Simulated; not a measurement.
# Ag2O2Ni, a composed functional: a self-consistent calculation at fixed positions

Program: an electronic-structure code (development build), plane waves with its own PAW datasets. The cell matches entry 1528977 of the Crystallography Open Database, at 0.991 times its volume per atom.

## Input

Lengths are in Å, energies in eV and positions fractional. Keys for the starting density, mixing and convergence are left out.

```yaml
crystal:
  lattice:
    - [1.45309346, 0.83894475, 8.00666513]
    - [-1.45309346, 0.83894475, 8.00666513]
    - [0.0, -1.6778895, 8.00666513]
  atoms:
    - { symbol: Ag, position: [0.2137, 0.2137, 0.2137] }
    - { symbol: Ag, position: [0.7863, 0.7863, 0.7863] }
    - { symbol: O, position: [0.3762, 0.3762, 0.3762] }
    - { symbol: O, position: [0.6238, 0.6238, 0.6238] }
    - { symbol: Ni, position: [0.0, 0.0, 0.0], spin: 2.0 }
kpoints:
  mp_grid: { grid: [7, 7, 7], shift: [0, 0, 0] }
magnetization:
  spin_polarized: true
scf:
  occupations: { method: fermi_dirac }
hamiltonian:
  pseudopotentials: { kind: paw }
  xc:
    exchange: hjs_pbesol
    correlation: pbesol
    exx: { coeff: 0.242, omega: 0.225 }
basis:
  ecutwfc: 420
```

## Result

- Free energy: -22021.9747 eV per cell, -4404.3949 eV per atom (its zero depends on the PAW datasets)
- Energy extrapolated to zero smearing: -22021.9492 eV per cell
- Valence electrons: 68
- k-points at the start of the run: 44
- Spin: collinear
- Total spin moment of the cell: about 1.2 μB

Electrons near each atom are the smooth valence density's integral over a sphere (radii in Å: Ag 1.40, O 0.95, Ni 1.38). The spheres may overlap, only waves up to 11 Å⁻¹ are summed, and the values aren't ionic charges. The spin moments are the program's own, from other spheres that don't overlap.

| Atom | Electrons | Spin moment, μB |
|---|---|---|
| Ag 1 | 18.07 | 0.01 |
| Ag 2 | 18.07 | 0.01 |
| O 3 | 5.65 | -0.09 |
| O 4 | 5.65 | -0.09 |
| Ni 5 | 18.29 | 1.26 |

Long-wave Fourier components of the smooth valence density, as its integral over the cell times exp(-iG·r), in electrons:

| h k l | d, Å | Re | Im |
|---|---|---|---|
| 1 1 1 | 8.007 | 2.61 | 0.00 |
| 2 2 2 | 4.003 | 8.69 | 0.00 |
| 3 3 3 | 2.669 | 26.8 | 0.00 |
| 0 1 0 | 2.503 | 11.6 | 0.00 |
| 1 0 0 | 2.503 | 11.6 | 0.00 |
| 0 0 1 | 2.503 | 11.6 | 0.00 |
| 1 1 0 | 2.463 | -6.99 | 0.00 |
| 0 1 1 | 2.463 | -6.99 | 0.00 |
| 1 0 1 | 2.463 | -6.99 | 0.00 |
| 1 2 1 | 2.321 | 16.8 | 0.00 |
| 2 1 1 | 2.321 | 16.8 | 0.00 |
| 1 1 2 | 2.321 | 16.8 | 0.00 |
| 2 2 1 | 2.229 | 33.9 | 0.00 |
| 1 2 2 | 2.229 | 33.9 | 0.00 |

This state isn't known to be the ground state.
